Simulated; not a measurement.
# Zn4Se4, PBE: a self-consistent calculation at fixed positions

Program: an electronic-structure code (development build), plane waves with its own PAW datasets. The cell is a known structure type with other elements put in, at an estimated volume. It was generated, and needn't be a real material.

## Input

Lengths are in Å, energies in eV and positions fractional. Keys for the starting density, mixing and convergence are left out.

```yaml
crystal:
  lattice:
    - [5.873037, 0.0, 0.0]
    - [0.0, 3.741187, 0.0]
    - [0.0, 0.0, 6.270146]
  atoms:
    - { symbol: Zn, position: [0.05, 0.25, 0.21] }
    - { symbol: Zn, position: [0.45, 0.75, 0.71] }
    - { symbol: Zn, position: [0.55, 0.25, 0.29] }
    - { symbol: Zn, position: [0.95, 0.75, 0.79] }
    - { symbol: Se, position: [0.21, 0.25, 0.58] }
    - { symbol: Se, position: [0.29, 0.75, 0.08] }
    - { symbol: Se, position: [0.71, 0.25, 0.92] }
    - { symbol: Se, position: [0.79, 0.75, 0.42] }
kpoints:
  mp_grid: { grid: [3, 5, 3], shift: [0.5, 0.5, 0.5] }
magnetization:
  spin_polarized: false
scf:
  occupations: { method: fermi_dirac }
  lower_state_search: "off"
hamiltonian:
  pseudopotentials: { kind: paw }
  xc: pbe
basis:
  ecutwfc: 420
```

## Result

- Free energy: -35154.6838 eV per cell, -4394.3355 eV per atom (its zero depends on the PAW datasets)
- Energy extrapolated to zero smearing: -35154.6819 eV per cell
- Valence electrons: 112
- k-points at the start of the run: 12
- Spin: not polarised

Electrons near each atom are the smooth valence density's integral over a sphere (radii in Å: Zn 1.40, Se 1.40). The spheres may overlap, only waves up to 11 Å⁻¹ are summed, and the values aren't ionic charges.

| Atom | Electrons |
|---|---|
| Zn 1 | 11.35 |
| Zn 2 | 11.35 |
| Zn 3 | 11.35 |
| Zn 4 | 11.35 |
| Se 5 | 15.22 |
| Se 6 | 15.22 |
| Se 7 | 15.22 |
| Se 8 | 15.22 |

Long-wave Fourier components of the smooth valence density, as its integral over the cell times exp(-iG·r), in electrons:

| h k l | d, Å | Re | Im |
|---|---|---|---|
| 1 0 1 | 4.286 | -2.05 | 0.00 |
| 1 0 -1 | 4.286 | -2.05 | 0.00 |
| 0 1 1 | 3.213 | -11.8 | 0.00 |
| 0 1 -1 | 3.213 | 11.8 | 0.00 |
| 0 0 2 | 3.135 | -6.08 | 0.00 |
| 2 0 0 | 2.937 | -10.9 | 0.00 |
| 1 1 1 | 2.819 | 33.0 | 0.00 |
| 1 1 -1 | 2.819 | 33.0 | 0.00 |
| 1 -1 1 | 2.819 | -33.0 | 0.00 |
| 1 -1 -1 | 2.819 | -33.0 | 0.00 |
| 1 0 2 | 2.766 | -38.6 | 0.00 |
| 1 0 -2 | 2.766 | 38.6 | 0.00 |
| 2 0 1 | 2.659 | -8.67 | 0.00 |
| 2 0 -1 | 2.659 | 8.67 | 0.00 |

This state isn't known to be the ground state.
